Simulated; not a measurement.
# Li3BrO, PBEsol with spin-orbit coupling: a self-consistent calculation at fixed positions

Program: an electronic-structure code (development build), plane waves with its own PAW datasets. The cell matches entry 7223666 of the Crystallography Open Database, at 0.997 times its volume per atom.

## Input

Lengths are in Å, energies in eV and positions fractional. Keys for the starting density, mixing and convergence are left out.

```yaml
crystal:
  lattice:
    - [4.05235544, 0.0, 0.0]
    - [0.0, 4.05235544, 0.0]
    - [0.0, 0.0, 4.05235544]
  atoms:
    - { symbol: Li, position: [0.5, 0.0, 0.0] }
    - { symbol: Li, position: [0.0, 0.5, 0.0] }
    - { symbol: Li, position: [0.0, 0.0, 0.5] }
    - { symbol: Br, position: [0.5, 0.5, 0.5] }
    - { symbol: O, position: [0.0, 0.0, 0.0] }
kpoints:
  mp_grid: { grid: [5, 5, 5], shift: [0.0, 0.0, 0.0] }
magnetization:
  noncollinear: true
  spin_orbit: true
scf:
  occupations: { method: fermi_dirac }
hamiltonian:
  pseudopotentials: { kind: paw_fr }
  xc: pbesol
basis:
  ecutwfc: 420
```

## Result

- Free energy: -3912.6501 eV per cell, -782.5300 eV per atom (its zero depends on the PAW datasets)
- Energy extrapolated to zero smearing: -3912.6501 eV per cell
- Valence electrons: 22
- k-points at the start of the run: 10
- Spin: spinor wavefunctions, with every site's spin moment under 0.01 μB

Electrons near each atom are the smooth valence density's integral over a sphere (radii in Å: Li 1.40, Br 1.40, O 0.95). The spheres may overlap, only waves up to 11 Å⁻¹ are summed, and the values aren't ionic charges.

| Atom | Electrons |
|---|---|
| Li 1 | 3.01 |
| Li 2 | 3.01 |
| Li 3 | 3.01 |
| Br 4 | 6.11 |
| O 5 | 5.63 |

Long-wave Fourier components of the smooth valence density, as its integral over the cell times exp(-iG·r), in electrons:

| h k l | d, Å | Re | Im |
|---|---|---|---|
| 0 0 1 | 4.052 | 3.21 | 0.00 |
| 0 1 0 | 4.052 | 3.21 | 0.00 |
| 1 0 0 | 4.052 | 3.21 | 0.00 |
| 0 1 1 | 2.865 | 5.30 | 0.00 |
| 0 1 -1 | 2.865 | 5.30 | 0.00 |
| 1 0 1 | 2.865 | 5.30 | 0.00 |
| 1 0 -1 | 2.865 | 5.30 | 0.00 |
| 1 1 0 | 2.865 | 5.30 | 0.00 |
| 1 -1 0 | 2.865 | 5.30 | 0.00 |
| 1 1 1 | 2.340 | -2.77 | 0.00 |
| 1 1 -1 | 2.340 | -2.77 | 0.00 |
| 1 -1 1 | 2.340 | -2.77 | 0.00 |
| 1 -1 -1 | 2.340 | -2.77 | 0.00 |
| 0 0 2 | 2.026 | 8.32 | 0.00 |

This state isn't known to be the ground state.
